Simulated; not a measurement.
# OLi2, LDA with spin-orbit coupling: a self-consistent calculation at fixed positions

Program: an electronic-structure code (development build), plane waves with its own PAW datasets. The cell matches entry 1514092 of the Crystallography Open Database, at 0.962 times its volume per atom.

## Input

Lengths are in Å, energies in eV and positions fractional. Keys for the starting density, mixing and convergence are left out.

```yaml
crystal:
  lattice:
    - [0.0, 2.27999642, 2.27999642]
    - [2.27999642, 0.0, 2.27999642]
    - [2.27999642, 2.27999642, 0.0]
  atoms:
    - { symbol: O, position: [0.0, 0.0, 0.0] }
    - { symbol: Li, position: [0.25, 0.25, 0.25] }
    - { symbol: Li, position: [0.75, 0.75, 0.75] }
kpoints:
  mp_grid: { grid: [7, 7, 7], shift: [0.0, 0.0, 0.0] }
magnetization:
  noncollinear: true
  spin_orbit: true
scf:
  occupations: { method: fermi_dirac }
hamiltonian:
  pseudopotentials: { kind: paw_fr }
  xc: lda
basis:
  ecutwfc: 420
```

## Result

- Free energy: -961.9087 eV per cell, -320.6362 eV per atom (its zero depends on the PAW datasets)
- Energy extrapolated to zero smearing: -961.9087 eV per cell
- Valence electrons: 12
- k-points at the start of the run: 20
- Spin: spinor wavefunctions, with every site's spin moment under 0.01 μB

Electrons near each atom are the smooth valence density's integral over a sphere (radii in Å: O 0.95, Li 1.40). The spheres may overlap, only waves up to 11 Å⁻¹ are summed, and the values aren't ionic charges.

| Atom | Electrons |
|---|---|
| O 1 | 5.69 |
| Li 2 | 3.90 |
| Li 3 | 3.90 |

Long-wave Fourier components of the smooth valence density, as its integral over the cell times exp(-iG·r), in electrons:

| h k l | d, Å | Re | Im |
|---|---|---|---|
| 0 1 0 | 2.633 | 4.17 | 0.00 |
| 1 0 0 | 2.633 | 4.17 | 0.00 |
| 1 1 1 | 2.633 | 4.17 | 0.00 |
| 0 0 1 | 2.633 | 4.17 | 0.00 |
| 0 1 1 | 2.280 | 0.30 | 0.00 |
| 1 0 1 | 2.280 | 0.30 | 0.00 |
| 1 1 0 | 2.280 | 0.30 | 0.00 |
| 1 -1 0 | 1.612 | 4.63 | 0.00 |
| 1 2 1 | 1.612 | 4.63 | 0.00 |
| 2 1 1 | 1.612 | 4.63 | 0.00 |
| 0 1 -1 | 1.612 | 4.63 | 0.00 |
| 1 0 -1 | 1.612 | 4.63 | 0.00 |
| 1 1 2 | 1.612 | 4.63 | 0.00 |
| 0 2 1 | 1.375 | 1.39 | 0.00 |

This state isn't known to be the ground state.
